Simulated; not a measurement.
# Ge2Gd2, r2SCAN +U: a self-consistent calculation at fixed positions

Program: an electronic-structure code (development build), plane waves with its own PAW datasets. The cell is a known structure type with other elements put in, then strained and with its atoms displaced. It was generated, and needn't be a real material.

## Input

Lengths are in Å, energies in eV and positions fractional. Keys for the starting density, mixing and convergence are left out.

```yaml
crystal:
  lattice:
    - [4.477793, 0.015842, 0.034744]
    - [2.219348, -5.516709, -0.019635]
    - [-0.031298, -0.027016, -4.005475]
  atoms:
    - { symbol: Ge, position: [0.393314, 0.103977, 0.808598] }
    - { symbol: Ge, position: [0.444364, 0.825881, 0.182132] }
    - { symbol: Gd, position: [0.093322, 0.768847, 0.697544] }
    - { symbol: Gd, position: [0.789483, 0.303777, 0.188718] }
kpoints:
  mp_grid: { grid: [4, 3, 5], shift: [0.0, 0.0, 0.5] }
magnetization:
  spin_polarized: true
scf:
  occupations: { method: fermi_dirac }
hamiltonian:
  pseudopotentials: { kind: paw }
  xc: r2scan
  hubbard:
    projectors: all-electron-ortho-atomic
    sites: [{ species: Gd, l: f, u_eff: 4.2 }]
basis:
  ecutwfc: 500
```

## Result

- Free energy: -27299.5046 eV per cell, -6824.8762 eV per atom (its zero depends on the PAW datasets)
- Energy extrapolated to zero smearing: -27299.4651 eV per cell
- Valence electrons: 64
- k-points at the start of the run: 31
- Spin: collinear
- Total spin moment of the cell: about 15.3 μB

Electrons near each atom are the smooth valence density's integral over a sphere (radii in Å: Ge 1.40, Gd 1.40). The spheres may overlap, only waves up to 11 Å⁻¹ are summed, and the values aren't ionic charges. The spin moments are the program's own, from other spheres that don't overlap.

| Atom | Electrons | Spin moment, μB |
|---|---|---|
| Ge 1 | 13.28 | -0.02 |
| Ge 2 | 13.41 | -0.04 |
| Gd 3 | 15.83 | 7.11 |
| Gd 4 | 15.64 | 7.24 |

Long-wave Fourier components of the smooth valence density, as its integral over the cell times exp(-iG·r), in electrons:

| h k l | d, Å | Re | Im |
|---|---|---|---|
| 0 1 0 | 5.524 | 12.4 | 4.24 |
| 1 0 0 | 4.160 | -5.50 | -5.59 |
| 1 1 0 | 4.140 | 6.56 | -8.72 |
| 0 0 1 | 4.005 | 9.37 | 0.55 |
| 0 1 1 | 3.263 | -3.01 | 1.99 |
| 0 1 -1 | 3.222 | 8.88 | -13.9 |
| 1 0 -1 | 2.913 | -25.1 | -4.89 |
| 1 1 -1 | 2.892 | 17.9 | 0.90 |
| 1 1 1 | 2.865 | -23.5 | -17.7 |
| 1 0 1 | 2.857 | 8.48 | 8.64 |
| 1 -1 0 | 2.854 | -23.5 | -12.5 |
| 1 2 0 | 2.835 | -14.2 | 1.64 |
| 0 2 0 | 2.762 | -19.9 | 6.82 |
| 1 -1 -1 | 2.347 | -23.7 | -6.10 |

This state isn't known to be the ground state.
